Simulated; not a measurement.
# SO4Zn, PBE0: a self-consistent calculation at fixed positions

Program: an electronic-structure code (development build), plane waves with its own PAW datasets. The cell matches entry 1539120 of the Crystallography Open Database, at 0.991 times its volume per atom.

## Input

Lengths are in Å, energies in eV and positions fractional. Keys for the starting density, mixing and convergence are left out.

```yaml
crystal:
  lattice:
    - [0.0, 3.577151, 3.577151]
    - [3.577151, 0.0, 3.577151]
    - [3.577151, 3.577151, 0.0]
  atoms:
    - { symbol: S, position: [0.0, 0.0, 0.0] }
    - { symbol: O, position: [0.88, 0.88, 0.88] }
    - { symbol: O, position: [0.88, 0.88, 0.36] }
    - { symbol: O, position: [0.36, 0.88, 0.88] }
    - { symbol: O, position: [0.88, 0.36, 0.88] }
    - { symbol: Zn, position: [0.75, 0.75, 0.75] }
kpoints:
  mp_grid: { grid: [3, 3, 3], shift: [0, 0, 0] }
magnetization:
  spin_polarized: false
scf:
  occupations: { method: fermi_dirac }
hamiltonian:
  pseudopotentials: { kind: paw }
  xc: pbe0
basis:
  ecutwfc: 420
```

## Result

The hybrid ran on the mesh above. Its free energy and density were then corrected to a 4×4×4 mesh, by adding the change that a PBE run showed between the two meshes.

- Free energy: -6484.9419 eV per cell, -1080.8236 eV per atom (its zero depends on the PAW datasets)
- Valence electrons: 42
- k-points at the start of the run: 4
- Spin: not polarised

Electrons near each atom are the smooth valence density's integral over a sphere (radii in Å: S 1.32, O 0.95, Zn 1.40). The spheres may overlap, only waves up to 11 Å⁻¹ are summed, and the values aren't ionic charges.

| Atom | Electrons |
|---|---|
| S 1 | 9.95 |
| O 2 | 6.16 |
| O 3 | 6.16 |
| O 4 | 6.16 |
| O 5 | 6.16 |
| Zn 6 | 15.58 |

Long-wave Fourier components of the smooth valence density, as its integral over the cell times exp(-iG·r), in electrons:

| h k l | d, Å | Re | Im |
|---|---|---|---|
| 0 1 0 | 4.130 | 11.5 | 16.3 |
| 1 0 0 | 4.130 | 11.5 | 16.3 |
| 1 1 1 | 4.130 | 11.5 | -16.3 |
| 0 0 1 | 4.130 | 11.5 | 16.3 |
| 0 1 1 | 3.577 | -4.98 | 0.00 |
| 1 0 1 | 3.577 | -4.98 | 0.00 |
| 1 1 0 | 3.577 | -4.98 | 0.00 |
| 1 1 2 | 2.529 | 9.15 | 0.00 |
| 1 2 1 | 2.529 | 9.15 | 0.00 |
| 1 -1 0 | 2.529 | 9.15 | 0.00 |
| 2 1 1 | 2.529 | 9.15 | 0.00 |
| 0 1 -1 | 2.529 | 9.15 | 0.00 |
| 1 0 -1 | 2.529 | 9.15 | 0.00 |
| 0 1 2 | 2.157 | -3.62 | -1.94 |

This state isn't known to be the ground state.
